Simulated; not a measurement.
# O3Si2K2, r2SCAN: a self-consistent calculation at fixed positions

Program: an electronic-structure code (development build), plane waves with its own PAW datasets. The cell is a known structure type with other elements put in, at an estimated volume, with no exact symmetry. It was generated, and needn't be a real material.

## Input

Lengths are in Å, energies in eV and positions fractional. Keys for the starting density, mixing and convergence are left out.

```yaml
crystal:
  lattice:
    - [2.87976046, 1.72337426, 4.70655104]
    - [-2.9508198, 1.72482052, 4.75067236]
    - [-0.03427759, -3.33176607, 4.68637812]
  atoms:
    - { symbol: O, position: [0.999742, 0.994442, 0.509778] }
    - { symbol: O, position: [0.497718, 0.992933, 0.004119] }
    - { symbol: O, position: [0.98847, 0.499802, 0.999189] }
    - { symbol: Si, position: [0.236645, 0.246404, 0.237573] }
    - { symbol: Si, position: [0.750753, 0.764603, 0.750321] }
    - { symbol: K, position: [0.017064, 0.001201, 0.996505] }
    - { symbol: K, position: [0.488082, 0.495427, 0.513502] }
kpoints:
  mp_grid: { grid: [4, 4, 4], shift: [0.0, 0.5, 0.5] }
magnetization:
  spin_polarized: false
scf:
  occupations: { method: gaussian, width: 0.023 }
  lower_state_search: "off"
hamiltonian:
  pseudopotentials: { kind: paw }
  xc: r2scan
basis:
  ecutwfc: 500
```

## Result

- Free energy: -6071.3364 eV per cell, -867.3338 eV per atom (its zero depends on the PAW datasets)
- Energy extrapolated to zero smearing: -6071.3364 eV per cell
- Valence electrons: 44
- k-points at the start of the run: 32
- Spin: not polarised

Electrons near each atom are the smooth valence density's integral over a sphere (radii in Å: O 0.95, Si 1.40, K 1.40). The spheres may overlap, only waves up to 11 Å⁻¹ are summed, and the values aren't ionic charges.

| Atom | Electrons |
|---|---|
| O 1 | 5.63 |
| O 2 | 5.64 |
| O 3 | 5.64 |
| Si 4 | 3.18 |
| Si 5 | 3.26 |
| K 6 | 7.85 |
| K 7 | 7.85 |

Long-wave Fourier components of the smooth valence density, as its integral over the cell times exp(-iG·r), in electrons:

| h k l | d, Å | Re | Im |
|---|---|---|---|
| 0 1 0 | 4.789 | 5.72 | 0.19 |
| 1 0 0 | 4.749 | 5.60 | -0.90 |
| 0 0 1 | 4.736 | 5.63 | 0.95 |
| 1 1 1 | 4.714 | -16.9 | -1.25 |
| 1 1 0 | 4.145 | 3.75 | -0.60 |
| 0 1 1 | 4.119 | 3.79 | -0.07 |
| 1 0 1 | 4.069 | 3.79 | -0.10 |
| 1 2 1 | 2.926 | 6.92 | -0.27 |
| 0 1 -1 | 2.918 | 7.14 | 0.15 |
| 1 0 -1 | 2.917 | 7.07 | -0.03 |
| 1 -1 0 | 2.915 | 7.14 | -0.45 |
| 2 1 1 | 2.890 | 6.74 | -0.73 |
| 1 1 2 | 2.875 | 6.73 | -1.31 |
| 1 2 0 | 2.506 | 4.16 | -0.89 |

This state isn't known to be the ground state.
